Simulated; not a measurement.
# O, PBE: a self-consistent calculation at fixed positions

Program: an electronic-structure code (development build), plane waves with its own PAW datasets. The system is an isolated atom, molecule or cluster in a periodic box.

## Input

Lengths are in Å, energies in eV and positions fractional. Keys for the starting density, mixing and convergence are left out.

```yaml
crystal:
  lattice:
    - [10.870978, 0.0, 0.0]
    - [0.0, 10.483688, 0.0]
    - [0.0, 0.0, 11.827633]
  atoms:
    - { symbol: O, position: [0.613757, 0.545092, 0.178975] }
kpoints:
  mp_grid: { grid: [1, 1, 1], shift: [0.0, 0.0, 0.0] }
magnetization:
  spin_polarized: false
scf:
  occupations: { method: gaussian, width: 0.0219 }
  lower_state_search: "off"
hamiltonian:
  pseudopotentials: { kind: paw }
  xc: pbe
basis:
  ecutwfc: 420
```

## Result

- Free energy: -559.9912 eV per cell, -559.9912 eV per atom (its zero depends on the PAW datasets)
- Energy extrapolated to zero smearing: -559.9743 eV per cell
- Valence electrons: 6
- k-points at the start of the run: 1
- Spin: not polarised

Electrons near each atom are the smooth valence density's integral over a sphere (radii in Å: O 0.95). The spheres may overlap, only waves up to 11 Å⁻¹ are summed, and the values aren't ionic charges.

| Atom | Electrons |
|---|---|
| O 1 | 5.00 |

Long-wave Fourier components of the smooth valence density, as its integral over the cell times exp(-iG·r), in electrons:

| h k l | d, Å | Re | Im |
|---|---|---|---|
| 0 0 1 | 11.828 | 2.52 | -5.28 |
| 1 0 0 | 10.871 | -4.40 | 3.81 |
| 0 1 0 | 10.484 | -5.58 | 1.62 |
| 1 0 1 | 8.004 | 1.51 | 5.47 |
| 1 0 -1 | 8.004 | -5.21 | -2.26 |
| 0 1 1 | 7.845 | -0.92 | 5.59 |
| 0 1 -1 | 7.845 | -3.77 | -4.22 |
| 1 1 0 | 7.546 | 3.06 | -4.74 |
| 1 -1 0 | 7.546 | 5.12 | -2.36 |
| 1 1 1 | 6.362 | -2.88 | -4.68 |
| 1 1 -1 | 6.362 | 5.46 | 0.69 |
| 1 -1 1 | 6.362 | 0.08 | -5.50 |
| 1 -1 -1 | 6.362 | 4.23 | 3.51 |
| 0 0 2 | 5.914 | -3.41 | -4.23 |

This state isn't known to be the ground state.
